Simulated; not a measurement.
# Sc2Cd6, r2SCAN: a self-consistent calculation at fixed positions

Program: an electronic-structure code (development build), plane waves with its own PAW datasets. The cell is strained, with displaced atoms. It was generated, and needn't be a real material.

## Input

Lengths are in Å, energies in eV and positions fractional. Keys for the starting density, mixing and convergence are left out.

```yaml
crystal:
  lattice:
    - [3.175683, 5.414014, 0.134169]
    - [-3.210212, 5.43395, 0.058902]
    - [0.057705, 0.08546, 4.6731]
  atoms:
    - { symbol: Sc, position: [0.32545, 0.327663, 0.233033] }
    - { symbol: Sc, position: [0.66114, 0.676497, 0.724991] }
    - { symbol: Cd, position: [0.826748, 0.850185, 0.261549] }
    - { symbol: Cd, position: [0.182519, 0.651703, 0.750154] }
    - { symbol: Cd, position: [0.338529, 0.820663, 0.263032] }
    - { symbol: Cd, position: [0.165007, 0.16451, 0.719485] }
    - { symbol: Cd, position: [0.844934, 0.320808, 0.239151] }
    - { symbol: Cd, position: [0.654599, 0.16177, 0.749555] }
kpoints:
  mp_grid: { grid: [4, 3, 4], shift: [0.5, 0.0, 0.5] }
magnetization:
  spin_polarized: false
scf:
  occupations: { method: fermi_dirac }
  lower_state_search: "off"
hamiltonian:
  pseudopotentials: { kind: paw }
  xc: r2scan
basis:
  ecutwfc: 500
```

## Result

- Free energy: -53891.9050 eV per cell, -6736.4881 eV per atom (its zero depends on the PAW datasets)
- Energy extrapolated to zero smearing: -53891.8440 eV per cell
- Valence electrons: 142
- k-points at the start of the run: 24
- Spin: not polarised

Electrons near each atom are the smooth valence density's integral over a sphere (radii in Å: Sc 1.40, Cd 1.40). The spheres may overlap, only waves up to 11 Å⁻¹ are summed, and the values aren't ionic charges.

| Atom | Electrons |
|---|---|
| Sc 1 | 9.49 |
| Sc 2 | 9.46 |
| Cd 3 | 18.88 |
| Cd 4 | 18.88 |
| Cd 5 | 18.89 |
| Cd 6 | 18.89 |
| Cd 7 | 18.86 |
| Cd 8 | 18.89 |

Long-wave Fourier components of the smooth valence density, as its integral over the cell times exp(-iG·r), in electrons:

| h k l | d, Å | Re | Im |
|---|---|---|---|
| 0 1 0 | 5.518 | 10.1 | -1.39 |
| 1 0 0 | 5.485 | 6.04 | -1.82 |
| 1 1 0 | 5.421 | 8.19 | 1.31 |
| 0 0 1 | 4.670 | -5.09 | -0.23 |
| 1 0 1 | 3.627 | 14.1 | -1.08 |
| 1 1 1 | 3.603 | -12.0 | 1.25 |
| 0 1 -1 | 3.569 | -15.5 | -0.27 |
| 0 1 1 | 3.560 | 9.57 | -3.94 |
| 1 0 -1 | 3.489 | -14.8 | 4.37 |
| 1 1 -1 | 3.477 | 15.6 | 5.20 |
| 1 -1 0 | 3.192 | -14.6 | 8.52 |
| 1 2 0 | 3.155 | -14.9 | 3.31 |
| 2 1 0 | 3.136 | -14.8 | -4.34 |
| 0 2 0 | 2.759 | -42.4 | -2.53 |

This state isn't known to be the ground state.
